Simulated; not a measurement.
# CNO2SnCl2H, a composed functional: a self-consistent calculation at fixed positions

Program: an electronic-structure code (development build), plane waves with its own PAW datasets. The system is an isolated atom, molecule or cluster in a periodic box.

## Input

Lengths are in Å, energies in eV and positions fractional. Keys for the starting density, mixing and convergence are left out.

```yaml
crystal:
  lattice:
    - [10.412335, 0.0, 0.0]
    - [0.0, 14.810731, 0.0]
    - [0.0, 0.0, 10.400083]
  atoms:
    - { symbol: C, position: [0.516289132, 0.653768352, 0.515726913], spin: 1.0 }
    - { symbol: "N", position: [0.627717429, 0.618923945, 0.507837732] }
    - { symbol: O, position: [0.650651996, 0.553689731, 0.418947582] }
    - { symbol: O, position: [0.627405595, 0.474741824, 0.474732209] }
    - { symbol: Sn, position: [0.493856826, 0.412698498, 0.362910963], spin: 1.0 }
    - { symbol: Cl, position: [0.485441809, 0.740298613, 0.637089037] }
    - { symbol: Cl, position: [0.46253412, 0.259701387, 0.436177675] }
    - { symbol: H, position: [0.349348004, 0.470949223, 0.369586663] }
kpoints:
  mp_grid: { grid: [1, 1, 1], shift: [0.0, 0.0, 0.0] }
magnetization:
  spin_polarized: true
scf:
  occupations: { method: fermi_dirac }
hamiltonian:
  pseudopotentials: { kind: paw }
  xc: { exchange: r2scan, correlation: pbe }
basis:
  ecutwfc: 500
```

## Result

- Free energy: -9986.2389 eV per cell, -1248.2799 eV per atom (its zero depends on the PAW datasets)
- Energy extrapolated to zero smearing: -9986.2383 eV per cell
- Valence electrons: 50
- k-points at the start of the run: 1
- Spin: collinear
- Total spin moment of the cell: about 2.0 μB

Electrons near each atom are the smooth valence density's integral over a sphere (radii in Å: C 1.06, N 1.02, O 0.95, Sn 1.40, Cl 1.28, H 0.66). The spheres may overlap, only waves up to 11 Å⁻¹ are summed, and the values aren't ionic charges. The spin moments are the program's own, from other spheres that don't overlap.

| Atom | Electrons | Spin moment, μB |
|---|---|---|
| C 1 | 4.22 | 0.15 |
| N 2 | 5.54 | 0.12 |
| O 3 | 6.08 | 0.07 |
| O 4 | 5.92 | 0.07 |
| Sn 5 | 12.26 | 0.03 |
| Cl 6 | 6.26 | 0.07 |
| Cl 7 | 6.20 | 0.08 |
| H 8 | 0.64 | 0.12 |

Long-wave Fourier components of the smooth valence density, as its integral over the cell times exp(-iG·r), in electrons:

| h k l | d, Å | Re | Im |
|---|---|---|---|
| 0 1 0 | 14.811 | -30.5 | 0.31 |
| 1 0 0 | 10.412 | -41.2 | 9.42 |
| 0 0 1 | 10.400 | -39.1 | -11.3 |
| 1 1 0 | 8.518 | 18.9 | -9.03 |
| 1 -1 0 | 8.518 | 28.5 | -10.9 |
| 0 1 1 | 8.511 | 12.0 | 11.1 |
| 0 1 -1 | 8.511 | 36.4 | -12.6 |
| 0 2 0 | 7.405 | 2.90 | 1.49 |
| 1 0 1 | 7.358 | 33.2 | -0.08 |
| 1 0 -1 | 7.358 | 30.0 | -18.4 |
| 1 1 1 | 6.590 | -4.04 | 1.01 |
| 1 1 -1 | 6.590 | -23.9 | 17.0 |
| 1 -1 1 | 6.590 | -36.1 | -1.65 |
| 1 -1 -1 | 6.590 | -9.37 | 21.3 |

This state isn't known to be the ground state.
